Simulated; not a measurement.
# KNbO3, HSE06: a self-consistent calculation at fixed positions

Program: an electronic-structure code (development build), plane waves with its own PAW datasets. The cell is strained, with displaced atoms. It was generated, and needn't be a real material.

## Input

Lengths are in Å, energies in eV and positions fractional. Keys for the starting density, mixing and convergence are left out.

```yaml
crystal:
  lattice:
    - [4.069598, 0.03923, 0.040953]
    - [0.038672, 3.996065, 0.000207]
    - [0.033525, 0.00014, 4.035511]
  atoms:
    - { symbol: K, position: [0.900058, 0.025998, 0.867731] }
    - { symbol: Nb, position: [0.396, 0.504068, 0.428912], spin: 1.0 }
    - { symbol: O, position: [0.377359, 0.04929, 0.417826] }
    - { symbol: O, position: [0.388998, 0.532366, 0.89957] }
    - { symbol: O, position: [0.902178, 0.548687, 0.386896] }
kpoints:
  mp_grid: { grid: [3, 3, 3], shift: [0, 0, 0] }
magnetization:
  spin_polarized: true
scf:
  occupations: { method: methfessel_paxton, width: 0.061 }
hamiltonian:
  pseudopotentials: { kind: paw }
  xc: hse06
basis:
  ecutwfc: 420
```

## Result

The hybrid ran on the mesh above. Its free energy and density were then corrected to a 5×5×5 mesh, by adding the change that a PBE run showed between the two meshes.

- Free energy: -7799.6770 eV per cell, -1559.9354 eV per atom (its zero depends on the PAW datasets)
- Valence electrons: 40
- k-points at the start of the run: 14
- Spin: collinear, with every site's spin moment under 0.01 μB

Electrons near each atom are the smooth valence density's integral over a sphere (radii in Å: K 1.40, Nb 1.40, O 0.95). The spheres may overlap, only waves up to 11 Å⁻¹ are summed, and the values aren't ionic charges.

| Atom | Electrons |
|---|---|
| K 1 | 7.92 |
| Nb 2 | 11.94 |
| O 3 | 5.83 |
| O 4 | 5.78 |
| O 5 | 5.75 |

Long-wave Fourier components of the smooth valence density, as the integral over the cell of the density times exp(-iG·r), in electrons:

| h k l | d, Å | Re | Im |
|---|---|---|---|
| 1 0 0 | 4.069 | -5.07 | -5.42 |
| 0 0 1 | 4.035 | -7.66 | -1.86 |
| 0 1 0 | 3.995 | -7.35 | 0.19 |
| 1 0 1 | 2.892 | 2.52 | 6.07 |
| 1 1 0 | 2.879 | 5.08 | 4.69 |
| 0 1 -1 | 2.839 | 4.55 | -4.02 |
| 1 0 -1 | 2.839 | 6.22 | 1.57 |
| 0 1 1 | 2.839 | 5.14 | 4.51 |
| 1 -1 0 | 2.824 | 6.17 | 3.31 |
| 1 1 1 | 2.358 | 4.38 | 9.03 |
| 1 1 -1 | 2.329 | 9.51 | -4.43 |
| 1 -1 1 | 2.328 | -2.48 | 10.5 |
| 1 -1 -1 | 2.300 | 9.23 | 2.43 |
| 2 0 0 | 2.034 | 3.64 | 15.8 |

This state isn't known to be the ground state.
